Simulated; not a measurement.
# Rb3Au3Sb2, PBEsol: a self-consistent calculation at fixed positions

Program: an electronic-structure code (development build), plane waves with its own PAW datasets. The cell is strained, with displaced atoms. It was generated, and needn't be a real material.

## Input

Lengths are in Å, energies in eV and positions fractional. Keys for the starting density, mixing and convergence are left out.

```yaml
crystal:
  lattice:
    - [3.099448, 5.580923, -0.100647]
    - [-3.243551, 5.664121, -0.057144]
    - [-3.244333, 1.813541, 7.464021]
  atoms:
    - { symbol: Rb, position: [0.487093, 0.038994, 0.490505] }
    - { symbol: Rb, position: [0.015017, 0.855046, 0.168907] }
    - { symbol: Rb, position: [0.889908, 0.203746, 0.72881] }
    - { symbol: Au, position: [0.541317, 0.448885, 0.02411] }
    - { symbol: Au, position: [0.103966, 0.444614, 0.009802] }
    - { symbol: Au, position: [0.559544, 0.996461, 0.994177] }
    - { symbol: Sb, position: [0.228599, 0.501962, 0.766446] }
    - { symbol: Sb, position: [0.795971, 0.429693, 0.302073] }
kpoints:
  mp_grid: { grid: [4, 4, 3], shift: [0.5, 0.5, 0.0] }
magnetization:
  spin_polarized: false
scf:
  occupations: { method: fermi_dirac }
  lower_state_search: "off"
hamiltonian:
  pseudopotentials: { kind: paw }
  xc: pbesol
basis:
  ecutwfc: 420
```

## Result

- Free energy: -61488.2179 eV per cell, -7686.0272 eV per atom (its zero depends on the PAW datasets)
- Energy extrapolated to zero smearing: -61488.2166 eV per cell
- Valence electrons: 114
- k-points at the start of the run: 24
- Spin: not polarised

Electrons near each atom are the smooth valence density's integral over a sphere (radii in Å: Rb 1.40, Au 1.40, Sb 1.40). The spheres may overlap, only waves up to 11 Å⁻¹ are summed, and the values aren't ionic charges.

| Atom | Electrons |
|---|---|
| Rb 1 | 7.44 |
| Rb 2 | 7.55 |
| Rb 3 | 7.49 |
| Au 4 | 17.84 |
| Au 5 | 18.16 |
| Au 6 | 17.83 |
| Sb 7 | 13.66 |
| Sb 8 | 13.10 |

Long-wave Fourier components of the smooth valence density, as its integral over the cell times exp(-iG·r), in electrons:

| h k l | d, Å | Re | Im |
|---|---|---|---|
| 0 0 1 | 7.466 | 44.4 | -2.07 |
| 1 1 0 | 5.487 | -10.5 | 13.8 |
| 0 1 1 | 5.418 | -12.0 | -3.30 |
| 1 0 0 | 5.275 | -7.44 | 3.00 |
| 0 1 0 | 5.002 | -25.1 | -17.8 |
| 1 1 1 | 4.967 | -22.6 | 14.6 |
| 1 0 -1 | 4.959 | -27.5 | -4.04 |
| 1 1 -1 | 4.023 | 7.22 | 19.4 |
| 0 1 2 | 3.951 | 11.7 | -7.90 |
| 1 0 1 | 3.861 | 7.34 | -5.23 |
| 0 0 2 | 3.733 | 19.4 | -1.41 |
| 1 0 -2 | 3.508 | -25.0 | 1.16 |
| 0 1 -1 | 3.497 | -16.0 | -3.33 |
| 1 1 2 | 3.456 | -15.9 | 1.70 |

This state isn't known to be the ground state.
